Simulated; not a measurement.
# PdCl3Cs, r2SCAN: a self-consistent calculation at fixed positions

Program: an electronic-structure code (development build), plane waves with its own PAW datasets. The cell is a known structure type with other elements put in, at an estimated volume. It was generated, and needn't be a real material.

## Input

Lengths are in Å, energies in eV and positions fractional. Keys for the starting density, mixing and convergence are left out.

```yaml
crystal:
  lattice:
    - [5.23469735, 0.0, 0.0]
    - [0.0, 5.23469735, 0.0]
    - [0.0, 0.0, 5.23469735]
  atoms:
    - { symbol: Pd, position: [0.0, 0.0, 0.0], spin: 2.0 }
    - { symbol: Cl, position: [0.5, 0.0, 0.0] }
    - { symbol: Cl, position: [0.0, 0.5, 0.0] }
    - { symbol: Cl, position: [0.0, 0.0, 0.5] }
    - { symbol: Cs, position: [0.5, 0.5, 0.5] }
kpoints:
  mp_grid: { grid: [4, 4, 4], shift: [0.0, 0.0, 0.0] }
magnetization:
  spin_polarized: true
scf:
  occupations: { method: fermi_dirac }
hamiltonian:
  pseudopotentials: { kind: paw }
  xc: r2scan
basis:
  ecutwfc: 500
```

## Result

- Free energy: -15928.7003 eV per cell, -3185.7401 eV per atom (its zero depends on the PAW datasets)
- Energy extrapolated to zero smearing: -15928.6763 eV per cell
- Valence electrons: 48
- k-points at the start of the run: 10
- Spin: collinear
- Total spin moment of the cell: about 0.6 μB

Electrons near each atom are the smooth valence density's integral over a sphere (radii in Å: Pd 1.40, Cl 1.28, Cs 1.40). The spheres may overlap, only waves up to 11 Å⁻¹ are summed, and the values aren't ionic charges. The spin moments are the program's own, from other spheres that don't overlap.

| Atom | Electrons | Spin moment, μB |
|---|---|---|
| Pd 1 | 16.86 | 0.41 |
| Cl 2 | 6.17 | 0.05 |
| Cl 3 | 6.17 | 0.05 |
| Cl 4 | 6.17 | 0.05 |
| Cs 5 | 6.68 | 0.00 |

Long-wave Fourier components of the smooth valence density, as its integral over the cell times exp(-iG·r), in electrons:

| h k l | d, Å | Re | Im |
|---|---|---|---|
| 0 0 1 | 5.235 | 14.9 | 0.00 |
| 0 1 0 | 5.235 | 14.9 | 0.00 |
| 1 0 0 | 5.235 | 14.9 | 0.00 |
| 0 1 1 | 3.701 | 12.9 | 0.00 |
| 0 1 -1 | 3.701 | 12.9 | 0.00 |
| 1 0 1 | 3.701 | 12.9 | 0.00 |
| 1 0 -1 | 3.701 | 12.9 | 0.00 |
| 1 1 0 | 3.701 | 12.9 | 0.00 |
| 1 -1 0 | 3.701 | 12.9 | 0.00 |
| 1 1 1 | 3.022 | -1.98 | 0.00 |
| 1 1 -1 | 3.022 | -1.98 | 0.00 |
| 1 -1 1 | 3.022 | -1.98 | 0.00 |
| 1 -1 -1 | 3.022 | -1.98 | 0.00 |
| 0 0 2 | 2.617 | 20.7 | 0.00 |

This state isn't known to be the ground state.
